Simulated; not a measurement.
# Cl6Sn6, PBE with spin-orbit coupling: a self-consistent calculation at fixed positions

Program: an electronic-structure code (development build), plane waves with its own PAW datasets. The cell is a known structure type with other elements put in, then strained and with its atoms displaced. It was generated, and needn't be a real material.

## Input

Lengths are in Å, energies in eV and positions fractional. Keys for the starting density, mixing and convergence are left out.

```yaml
crystal:
  lattice:
    - [-0.112646, 3.959393, 0.065434]
    - [11.688824, -2.318121, -0.10413]
    - [0.570827, -0.14094, -7.593782]
  atoms:
    - { symbol: Cl, position: [0.092541, 0.17657, 0.99313] }
    - { symbol: Cl, position: [0.925746, 0.831222, 0.009732] }
    - { symbol: Sn, position: [0.492052, 0.010128, 0.750845] }
    - { symbol: Sn, position: [0.518661, 0.986602, 0.25396] }
    - { symbol: Sn, position: [0.328815, 0.674464, 0.789756] }
    - { symbol: Sn, position: [0.655005, 0.326486, 0.211745] }
    - { symbol: Sn, position: [0.14457, 0.299488, 0.724161] }
    - { symbol: Sn, position: [0.851524, 0.704665, 0.276314] }
    - { symbol: Cl, position: [0.08567, 0.17431, 0.470127] }
    - { symbol: Cl, position: [0.908359, 0.819173, 0.526279] }
    - { symbol: Cl, position: [0.705648, 0.431313, 0.70709] }
    - { symbol: Cl, position: [0.285605, 0.576393, 0.28434] }
kpoints:
  mp_grid: { grid: [5, 2, 3], shift: [0.0, 0.5, 0.0] }
magnetization:
  noncollinear: true
  spin_orbit: true
scf:
  occupations: { method: fermi_dirac }
hamiltonian:
  pseudopotentials: { kind: paw_fr }
  xc: pbe
basis:
  ecutwfc: 420
```

## Result

- Free energy: -42634.8852 eV per cell, -3552.9071 eV per atom (its zero depends on the PAW datasets)
- Energy extrapolated to zero smearing: -42634.7560 eV per cell
- Valence electrons: 126
- k-points at the start of the run: 15
- Spin: spinor wavefunctions, with every site's spin moment under 0.01 μB

Electrons near each atom are the smooth valence density's integral over a sphere (radii in Å: Cl 1.28, Sn 1.40). The spheres may overlap, only waves up to 11 Å⁻¹ are summed, and the values aren't ionic charges.

| Atom | Electrons |
|---|---|
| Cl 1 | 6.22 |
| Cl 2 | 6.22 |
| Sn 3 | 11.96 |
| Sn 4 | 11.96 |
| Sn 5 | 11.93 |
| Sn 6 | 11.93 |
| Sn 7 | 12.31 |
| Sn 8 | 12.37 |
| Cl 9 | 6.18 |
| Cl 10 | 6.21 |
| Cl 11 | 6.27 |
| Cl 12 | 6.28 |

Long-wave Fourier components of the smooth valence density, as its integral over the cell times exp(-iG·r), in electrons:

| h k l | d, Å | Re | Im |
|---|---|---|---|
| 0 1 0 | 11.581 | 6.70 | 0.67 |
| 0 0 1 | 7.587 | -1.10 | -0.35 |
| 0 1 1 | 6.592 | 8.74 | -0.57 |
| 0 1 -1 | 6.127 | -6.16 | 0.26 |
| 0 2 0 | 5.791 | -16.2 | 0.73 |
| 0 2 1 | 4.791 | -2.23 | 0.90 |
| 0 2 -1 | 4.436 | -0.67 | -0.47 |
| 1 -1 0 | 3.932 | -4.13 | 0.23 |
| 1 0 0 | 3.862 | -4.11 | -0.08 |
| 0 3 0 | 3.861 | 33.2 | 0.07 |
| 0 0 2 | 3.794 | -44.8 | 0.39 |
| 0 1 2 | 3.693 | -3.03 | 0.59 |
| 1 -2 0 | 3.599 | -13.6 | 1.78 |
| 1 -1 -1 | 3.559 | 15.0 | 0.93 |

This state isn't known to be the ground state.
